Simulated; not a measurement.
# H2Y2As, a composed functional: a self-consistent calculation at fixed positions

Program: an electronic-structure code (development build), plane waves with its own PAW datasets. The cell is a known structure type with other elements put in, at an estimated volume. It was generated, and needn't be a real material.

## Input

Lengths are in Å, energies in eV and positions fractional. Keys for the starting density, mixing and convergence are left out.

```yaml
crystal:
  lattice:
    - [1.934702, 3.350999, 0.0]
    - [-1.934702, 3.350999, 0.0]
    - [0.0, 0.0, 6.348061]
  atoms:
    - { symbol: H, position: [0.3333, 0.3334, 0.607] }
    - { symbol: H, position: [0.6667, 0.6666, 0.393] }
    - { symbol: "Y", position: [0.3333, 0.3334, 0.2265] }
    - { symbol: "Y", position: [0.6667, 0.6666, 0.7735] }
    - { symbol: As, position: [0.0, 0.0, 0.0] }
kpoints:
  mp_grid: { grid: [5, 5, 3], shift: [0.0, 0.0, 0.5] }
magnetization:
  spin_polarized: false
scf:
  occupations: { method: fermi_dirac }
  lower_state_search: "off"
hamiltonian:
  pseudopotentials: { kind: paw }
  xc: { exchange: rpbe, correlation: pbe }
basis:
  ecutwfc: 420
```

## Result

- Free energy: -12608.6746 eV per cell, -2521.7349 eV per atom (its zero depends on the PAW datasets)
- Energy extrapolated to zero smearing: -12608.6505 eV per cell
- Valence electrons: 39
- k-points at the start of the run: 24
- Spin: not polarised

Electrons near each atom are the smooth valence density's integral over a sphere (radii in Å: H 0.66, Y 1.40, As 1.40). The spheres may overlap, only waves up to 11 Å⁻¹ are summed, and the values aren't ionic charges.

| Atom | Electrons |
|---|---|
| H 1 | 0.64 |
| H 2 | 0.64 |
| Y 3 | 9.01 |
| Y 4 | 9.01 |
| As 5 | 14.65 |

Long-wave Fourier components of the smooth valence density, as its integral over the cell times exp(-iG·r), in electrons:

| h k l | d, Å | Re | Im |
|---|---|---|---|
| 0 0 1 | 6.348 | 14.8 | 0.00 |
| 0 1 0 | 3.351 | 4.16 | 0.00 |
| 1 1 0 | 3.351 | 4.17 | 0.00 |
| 1 0 0 | 3.351 | 4.17 | 0.00 |
| 0 0 2 | 3.174 | 0.22 | 0.00 |
| 0 1 1 | 2.963 | 1.82 | 0.00 |
| 0 1 -1 | 2.963 | 17.9 | 0.00 |
| 1 1 1 | 2.963 | 17.9 | 0.00 |
| 1 1 -1 | 2.963 | 1.81 | 0.00 |
| 1 0 1 | 2.963 | 1.81 | 0.00 |
| 1 0 -1 | 2.963 | 17.9 | 0.00 |
| 0 1 2 | 2.304 | 8.76 | 0.00 |
| 0 1 -2 | 2.304 | 14.4 | 0.00 |
| 1 0 2 | 2.304 | 8.76 | 0.00 |

This state isn't known to be the ground state.
